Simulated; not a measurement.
# F4K4, PBE: a self-consistent calculation at fixed positions

Program: an electronic-structure code (development build), plane waves with its own PAW datasets. The cell is a known structure type with other elements put in, then strained and with its atoms displaced. It was generated, and needn't be a real material.

## Input

Lengths are in Å, energies in eV and positions fractional. Keys for the starting density, mixing and convergence are left out.

```yaml
crystal:
  lattice:
    - [5.051329, -0.029719, -0.010856]
    - [-2.551403, 4.340465, -0.014506]
    - [-0.02369, -0.050228, 10.930319]
  atoms:
    - { symbol: F, position: [0.390226, 0.698919, 0.635849] }
    - { symbol: F, position: [0.675035, 0.347706, 0.136491] }
    - { symbol: F, position: [0.349314, 0.661733, 0.85182] }
    - { symbol: F, position: [0.654738, 0.351397, 0.35262] }
    - { symbol: K, position: [0.341836, 0.696483, 0.253522] }
    - { symbol: K, position: [0.650793, 0.376575, 0.770309] }
    - { symbol: K, position: [0.987499, 0.007451, 0.99734] }
    - { symbol: K, position: [0.005622, 0.996695, 0.503676] }
kpoints:
  mp_grid: { grid: [4, 4, 2], shift: [0.5, 0.0, 0.5] }
magnetization:
  spin_polarized: false
scf:
  occupations: { method: fermi_dirac }
  lower_state_search: "off"
hamiltonian:
  pseudopotentials: { kind: paw }
  xc: pbe
basis:
  ecutwfc: 420
```

## Result

- Free energy: -9390.5868 eV per cell, -1173.8233 eV per atom (its zero depends on the PAW datasets)
- Energy extrapolated to zero smearing: -9390.5868 eV per cell
- Valence electrons: 64
- k-points at the start of the run: 16
- Spin: not polarised

Electrons near each atom are the smooth valence density's integral over a sphere (radii in Å: F 0.96, K 1.40). The spheres may overlap, only waves up to 11 Å⁻¹ are summed, and the values aren't ionic charges.

| Atom | Electrons |
|---|---|
| F 1 | 6.62 |
| F 2 | 6.61 |
| F 3 | 6.62 |
| F 4 | 6.62 |
| K 5 | 7.77 |
| K 6 | 7.78 |
| K 7 | 7.77 |
| K 8 | 7.77 |

Long-wave Fourier components of the smooth valence density, as its integral over the cell times exp(-iG·r), in electrons:

| h k l | d, Å | Re | Im |
|---|---|---|---|
| 0 0 1 | 10.930 | 0.80 | 0.26 |
| 0 0 2 | 5.465 | -5.39 | 1.60 |
| 1 -1 0 | 4.385 | -2.19 | -0.64 |
| 1 0 0 | 4.340 | -10.0 | 1.89 |
| 0 1 0 | 4.325 | -7.08 | 2.57 |
| 1 -1 1 | 4.071 | -8.01 | 3.14 |
| 1 -1 -1 | 4.068 | 6.55 | -3.60 |
| 1 0 -1 | 4.045 | -4.58 | 3.20 |
| 0 1 -1 | 4.035 | 5.39 | -1.68 |
| 1 0 1 | 4.022 | 6.35 | -0.01 |
| 0 1 1 | 4.009 | -8.09 | -2.68 |
| 0 0 3 | 3.643 | -1.87 | 1.10 |
| 1 -1 2 | 3.421 | 19.0 | 1.68 |
| 1 -1 -2 | 3.418 | 15.7 | 0.91 |

This state isn't known to be the ground state.
